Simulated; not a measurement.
# Gd2Ni2, PBE: a self-consistent calculation at fixed positions

Program: an electronic-structure code (development build), plane waves with its own PAW datasets. The cell matches entry 1539780 of the Crystallography Open Database, at 1.042 times its volume per atom.

## Input

Lengths are in Å, energies in eV and positions fractional. Keys for the starting density, mixing and convergence are left out.

```yaml
crystal:
  lattice:
    - [1.91500014, 5.25383177, 0.0]
    - [1.91500014, -5.25383177, 0.0]
    - [0.0, 0.0, -4.27909771]
  atoms:
    - { symbol: Gd, position: [0.14, 0.86, 0.75], spin: 7.0 }
    - { symbol: Gd, position: [0.86, 0.14, 0.25], spin: 7.0 }
    - { symbol: Ni, position: [0.428, 0.572, 0.75], spin: 2.0 }
    - { symbol: Ni, position: [0.572, 0.428, 0.25], spin: 2.0 }
kpoints:
  mp_grid: { grid: [5, 5, 4], shift: [0.0, 0.0, 0.0] }
magnetization:
  spin_polarized: true
scf:
  occupations: { method: fermi_dirac }
  lower_state_search: "off"
hamiltonian:
  pseudopotentials: { kind: paw }
  xc: pbe
basis:
  ecutwfc: 420
```

## Result

- Free energy: -30345.5378 eV per cell, -7586.3845 eV per atom (its zero depends on the PAW datasets)
- Energy extrapolated to zero smearing: -30345.4815 eV per cell
- Valence electrons: 72
- k-points at the start of the run: 27
- Spin: collinear
- Total spin moment of the cell: about 14.4 μB

Electrons near each atom are the smooth valence density's integral over a sphere (radii in Å: Gd 1.40, Ni 1.38). The spheres may overlap, only waves up to 11 Å⁻¹ are summed, and the values aren't ionic charges. The spin moments are the program's own, from other spheres that don't overlap.

| Atom | Electrons | Spin moment, μB |
|---|---|---|
| Gd 1 | 15.69 | 7.00 |
| Gd 2 | 15.69 | 7.00 |
| Ni 3 | 17.57 | -0.04 |
| Ni 4 | 17.57 | -0.04 |

Long-wave Fourier components of the smooth valence density, as its integral over the cell times exp(-iG·r), in electrons:

| h k l | d, Å | Re | Im |
|---|---|---|---|
| 1 -1 0 | 5.254 | 14.7 | 0.00 |
| 0 1 0 | 3.598 | -11.3 | 0.00 |
| 1 0 0 | 3.598 | -11.3 | 0.00 |
| 1 -1 1 | 3.318 | -0.32 | 0.00 |
| 1 -1 -1 | 3.318 | 0.32 | 0.00 |
| 0 1 1 | 2.754 | -26.2 | 0.00 |
| 0 1 -1 | 2.754 | 26.2 | 0.00 |
| 1 0 1 | 2.754 | 26.2 | 0.00 |
| 1 0 -1 | 2.754 | -26.2 | 0.00 |
| 2 -2 0 | 2.627 | -23.2 | 0.00 |
| 1 -2 0 | 2.585 | -21.1 | 0.00 |
| 2 -1 0 | 2.585 | -21.1 | 0.00 |
| 2 -2 1 | 2.239 | -27.7 | 0.00 |
| 2 -2 -1 | 2.239 | 27.7 | 0.00 |

This state isn't known to be the ground state.
